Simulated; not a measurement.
# Rb2Br6W, r2SCANh: a self-consistent calculation at fixed positions

Program: an electronic-structure code (development build), plane waves with its own PAW datasets. The cell is strained, with displaced atoms. It was generated, and needn't be a real material.

## Input

Lengths are in Å, energies in eV and positions fractional. Keys for the starting density, mixing and convergence are left out.

```yaml
crystal:
  lattice:
    - [0.031043, 5.311745, 5.310174]
    - [5.181236, 0.051381, 5.289836]
    - [5.203559, 5.31373, 0.029058]
  atoms:
    - { symbol: Rb, position: [0.210528, 0.255364, 0.284833] }
    - { symbol: Rb, position: [0.72997, 0.779317, 0.732047] }
    - { symbol: Br, position: [0.73661, 0.242362, 0.235822] }
    - { symbol: Br, position: [0.228345, 0.772835, 0.207001] }
    - { symbol: Br, position: [0.269618, 0.764194, 0.701234] }
    - { symbol: Br, position: [0.786871, 0.220456, 0.789297] }
    - { symbol: Br, position: [0.236054, 0.235957, 0.752527] }
    - { symbol: Br, position: [0.735374, 0.73686, 0.20624] }
    - { symbol: W, position: [0.996339, 0.965696, 0.977477] }
kpoints:
  mp_grid: { grid: [2, 2, 2], shift: [0, 0, 0] }
magnetization:
  spin_polarized: false
scf:
  occupations: { method: fermi_dirac }
hamiltonian:
  pseudopotentials: { kind: paw }
  xc: r2scanh
basis:
  ecutwfc: 500
```

## Result

The hybrid ran on the mesh above. Its free energy and density were then corrected to a 3×3×3 mesh, by adding the change that an r2SCAN run showed between the two meshes.

- Free energy: -33716.1153 eV per cell, -3746.2350 eV per atom (its zero depends on the PAW datasets)
- Valence electrons: 74
- k-points at the start of the run: 8
- Spin: not polarised

Electrons near each atom are the smooth valence density's integral over a sphere (radii in Å: Rb 1.40, Br 1.40, W 1.40). The spheres may overlap, only waves up to 11 Å⁻¹ are summed, and the values aren't ionic charges.

| Atom | Electrons |
|---|---|
| Rb 1 | 7.44 |
| Rb 2 | 7.44 |
| Br 3 | 6.11 |
| Br 4 | 6.17 |
| Br 5 | 6.16 |
| Br 6 | 6.46 |
| Br 7 | 6.12 |
| Br 8 | 6.13 |
| W 9 | 12.53 |

Long-wave Fourier components of the smooth valence density, as its integral over the cell times exp(-iG·r), in electrons:

| h k l | d, Å | Re | Im |
|---|---|---|---|
| 1 1 1 | 6.104 | 13.5 | 3.64 |
| 0 0 1 | 6.060 | 12.4 | 1.65 |
| 1 0 0 | 6.055 | 13.3 | 0.27 |
| 0 1 0 | 6.025 | 15.0 | 2.33 |
| 1 0 1 | 5.287 | 9.24 | 4.59 |
| 1 1 0 | 5.285 | 7.89 | -0.96 |
| 0 1 1 | 5.177 | 7.30 | 6.65 |
| 2 1 1 | 3.755 | 11.9 | 4.21 |
| 0 1 -1 | 3.720 | 11.5 | -1.30 |
| 1 1 2 | 3.718 | 10.5 | 4.52 |
| 1 2 1 | 3.701 | 10.4 | 0.09 |
| 1 0 -1 | 3.695 | 10.9 | 2.91 |
| 1 -1 0 | 3.680 | 11.3 | 1.89 |
| 2 1 2 | 3.199 | -0.05 | 3.40 |

This state isn't known to be the ground state.
